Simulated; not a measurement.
# F6KVCs2, a composed functional: a self-consistent calculation at fixed positions

Program: an electronic-structure code (development build), plane waves with its own PAW datasets. The cell is strained, with displaced atoms. It was generated, and needn't be a real material.

## Input

Lengths are in Å, energies in eV and positions fractional. Keys for the starting density, mixing and convergence are left out.

```yaml
crystal:
  lattice:
    - [-0.009284, 4.559223, 4.565543]
    - [4.623187, -0.089703, 4.645961]
    - [4.509162, 4.525617, 0.024322]
  atoms:
    - { symbol: F, position: [0.795796, 0.223297, 0.217707] }
    - { symbol: F, position: [0.212867, 0.793478, 0.202784] }
    - { symbol: F, position: [0.21501, 0.769879, 0.795549] }
    - { symbol: F, position: [0.787005, 0.228341, 0.762866] }
    - { symbol: F, position: [0.193311, 0.221205, 0.785794] }
    - { symbol: F, position: [0.789218, 0.786827, 0.215251] }
    - { symbol: K, position: [0.505577, 0.511018, 0.485139] }
    - { symbol: V, position: [0.009681, 0.998202, 0.990025] }
    - { symbol: Cs, position: [0.242435, 0.264464, 0.24293] }
    - { symbol: Cs, position: [0.740795, 0.753462, 0.755188] }
kpoints:
  mp_grid: { grid: [4, 4, 4], shift: [0.5, 0.5, 0.0] }
magnetization:
  spin_polarized: false
scf:
  occupations: { method: fermi_dirac, width: 0.088 }
  lower_state_search: "off"
hamiltonian:
  pseudopotentials: { kind: paw }
  xc: { exchange: rpw86, correlation: none }
basis:
  ecutwfc: 420
```

## Result

- Free energy: -20584.1543 eV per cell, -2058.4154 eV per atom (its zero depends on the PAW datasets)
- Energy extrapolated to zero smearing: -20583.9894 eV per cell
- Valence electrons: 82
- k-points at the start of the run: 32
- Spin: not polarised

Electrons near each atom are the smooth valence density's integral over a sphere (radii in Å: F 0.96, K 1.40, V 1.40, Cs 1.40). The spheres may overlap, only waves up to 11 Å⁻¹ are summed, and the values aren't ionic charges.

| Atom | Electrons |
|---|---|
| F 1 | 6.68 |
| F 2 | 6.71 |
| F 3 | 6.70 |
| F 4 | 6.68 |
| F 5 | 6.72 |
| F 6 | 6.70 |
| K 7 | 7.88 |
| V 8 | 12.78 |
| Cs 9 | 6.65 |
| Cs 10 | 6.65 |

Long-wave Fourier components of the smooth valence density, as its integral over the cell times exp(-iG·r), in electrons:

| h k l | d, Å | Re | Im |
|---|---|---|---|
| 0 1 0 | 5.402 | 10.5 | 0.39 |
| 1 0 0 | 5.278 | 13.8 | -0.22 |
| 1 1 1 | 5.263 | 11.9 | 0.35 |
| 0 0 1 | 5.226 | 12.6 | 0.11 |
| 1 1 0 | 4.592 | 20.5 | -2.53 |
| 1 0 1 | 4.586 | 20.1 | -1.79 |
| 0 1 1 | 4.569 | 19.9 | 1.82 |
| 1 -1 0 | 3.281 | 11.4 | 1.12 |
| 1 2 1 | 3.276 | 11.4 | -0.58 |
| 0 1 -1 | 3.264 | 11.4 | 1.07 |
| 2 1 1 | 3.226 | 12.3 | -2.47 |
| 1 0 -1 | 3.203 | 11.9 | -3.30 |
| 1 1 2 | 3.194 | 11.0 | 0.87 |
| 1 2 0 | 2.801 | -1.15 | 0.20 |

This state isn't known to be the ground state.
